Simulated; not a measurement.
# Ce2F8Nb2, PBE: a self-consistent calculation at fixed positions

Program: an electronic-structure code (development build), plane waves with its own PAW datasets. The cell is a known structure type with other elements put in, then strained and with its atoms displaced. It was generated, and needn't be a real material.

## Input

Lengths are in Å, energies in eV and positions fractional. Keys for the starting density, mixing and convergence are left out.

```yaml
crystal:
  lattice:
    - [-0.230428, 0.099183, 5.271955]
    - [5.828034, 0.288144, 0.167844]
    - [3.097152, 6.137433, 2.851143]
  atoms:
    - { symbol: Ce, position: [0.649086, 0.397059, 0.22083] }
    - { symbol: Ce, position: [0.424488, 0.63732, 0.708012] }
    - { symbol: F, position: [0.00754, 0.16917, 0.070486] }
    - { symbol: F, position: [0.404036, 0.790475, 0.028777] }
    - { symbol: F, position: [0.018215, 0.80279, 0.93112] }
    - { symbol: F, position: [0.550933, 0.262622, 0.943816] }
    - { symbol: F, position: [0.276169, 0.912929, 0.433003] }
    - { symbol: F, position: [0.775208, 0.64542, 0.401564] }
    - { symbol: F, position: [0.724829, 0.031839, 0.643012] }
    - { symbol: F, position: [0.186305, 0.348187, 0.595398] }
    - { symbol: Nb, position: [0.180322, 0.913571, 0.203863] }
    - { symbol: Nb, position: [0.86616, 0.06932, 0.854152] }
kpoints:
  mp_grid: { grid: [4, 4, 3], shift: [0.5, 0.5, 0.0] }
magnetization:
  spin_polarized: false
scf:
  occupations: { method: fermi_dirac }
  lower_state_search: "off"
hamiltonian:
  pseudopotentials: { kind: paw }
  xc: pbe
basis:
  ecutwfc: 420
```

## Result

- Free energy: -28724.2575 eV per cell, -2393.6881 eV per atom (its zero depends on the PAW datasets)
- Energy extrapolated to zero smearing: -28723.8354 eV per cell
- Valence electrons: 106
- k-points at the start of the run: 24
- Spin: not polarised

Electrons near each atom are the smooth valence density's integral over a sphere (radii in Å: Ce 1.40, F 0.96, Nb 1.40). The spheres may overlap, only waves up to 11 Å⁻¹ are summed, and the values aren't ionic charges.

| Atom | Electrons |
|---|---|
| Ce 1 | 9.37 |
| Ce 2 | 9.39 |
| F 3 | 6.84 |
| F 4 | 6.83 |
| F 5 | 6.93 |
| F 6 | 6.78 |
| F 7 | 6.77 |
| F 8 | 6.74 |
| F 9 | 6.71 |
| F 10 | 6.75 |
| Nb 11 | 12.27 |
| Nb 12 | 12.36 |

Long-wave Fourier components of the smooth valence density, as its integral over the cell times exp(-iG·r), in electrons:

| h k l | d, Å | Re | Im |
|---|---|---|---|
| 0 0 1 | 5.918 | 12.4 | 1.38 |
| 0 1 1 | 5.434 | 15.4 | -3.07 |
| 0 1 0 | 5.018 | 16.1 | 4.42 |
| 1 0 1 | 4.890 | -0.77 | 1.30 |
| 1 0 0 | 4.746 | 1.76 | -0.88 |
| 1 -1 0 | 3.939 | 2.74 | -1.14 |
| 1 1 1 | 3.870 | -1.37 | 1.90 |
| 0 1 2 | 3.428 | -4.37 | 3.07 |
| 1 1 2 | 3.392 | -18.8 | 1.16 |
| 1 -1 -1 | 3.338 | 25.7 | -5.02 |
| 1 -1 1 | 3.223 | -28.5 | 0.24 |
| 1 0 2 | 3.222 | -8.60 | -1.29 |
| 0 1 -1 | 3.121 | 3.42 | -5.35 |
| 1 1 0 | 3.104 | 22.1 | -5.49 |

This state isn't known to be the ground state.
